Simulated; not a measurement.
# TaCuN2, PBE: a self-consistent calculation at fixed positions

Program: an electronic-structure code (development build), plane waves with its own PAW datasets. The cell is strained, with displaced atoms. It was generated, and needn't be a real material.

## Input

Lengths are in Å, energies in eV and positions fractional. Keys for the starting density, mixing and convergence are left out.

```yaml
crystal:
  lattice:
    - [3.163262, -0.017378, -0.020402]
    - [-1.59668, 2.824786, -0.020808]
    - [-0.027782, -1.943761, 5.995788]
  atoms:
    - { symbol: Ta, position: [0.513028, 0.992918, 0.485808] }
    - { symbol: Cu, position: [0.03351, 0.053145, 0.005179], spin: 1, spin_axis: [1.0, 0.0, 0.0] }
    - { symbol: "N", position: [0.15269, 0.309071, 0.339038] }
    - { symbol: "N", position: [0.860127, 0.709963, 0.636123] }
kpoints:
  mp_grid: { grid: [7, 7, 3], shift: [0.5, 0.5, 0.0] }
magnetization:
  noncollinear: true
  spin_orbit: false
  spin_spiral: { q: [0.0, 0.0, 0.0] }
scf:
  occupations: { method: fermi_dirac }
hamiltonian:
  pseudopotentials: { kind: paw }
  xc: pbe
basis:
  ecutwfc: 420
```

## Result

- Free energy: -17325.7234 eV per cell, -4331.4309 eV per atom (its zero depends on the PAW datasets)
- Energy extrapolated to zero smearing: -17325.7225 eV per cell
- Valence electrons: 42
- k-points at the start of the run: 74
- Spin: spinor wavefunctions, with every site's spin moment under 0.01 μB

Electrons near each atom are the smooth valence density's integral over a sphere (radii in Å: Ta 1.40, Cu 1.40, N 1.02). The spheres may overlap, only waves up to 11 Å⁻¹ are summed, and the values aren't ionic charges.

| Atom | Electrons |
|---|---|
| Ta 1 | 11.96 |
| Cu 2 | 18.33 |
| N 3 | 5.17 |
| N 4 | 5.07 |

Long-wave Fourier components of the smooth valence density, as its integral over the cell times exp(-iG·r), in electrons:

| h k l | d, Å | Re | Im |
|---|---|---|---|
| 0 0 1 | 5.974 | 1.59 | -1.93 |
| 0 0 2 | 2.987 | 18.9 | -0.12 |
| 0 1 -1 | 2.791 | 13.7 | -4.77 |
| 1 -1 0 | 2.738 | 11.7 | 2.54 |
| 1 0 0 | 2.704 | 11.7 | -2.58 |
| 0 1 0 | 2.669 | 16.5 | -4.13 |
| 1 -1 1 | 2.647 | 21.1 | 1.21 |
| 1 0 -1 | 2.641 | 20.6 | -3.54 |
| 0 1 -2 | 2.408 | 12.9 | -3.08 |
| 1 -1 -1 | 2.357 | 11.8 | 1.30 |
| 1 0 1 | 2.318 | 11.6 | -3.23 |
| 1 0 -2 | 2.203 | 3.47 | 0.23 |
| 1 -1 2 | 2.192 | 3.37 | -0.35 |
| 0 1 1 | 2.191 | 4.54 | -4.98 |

This state isn't known to be the ground state.
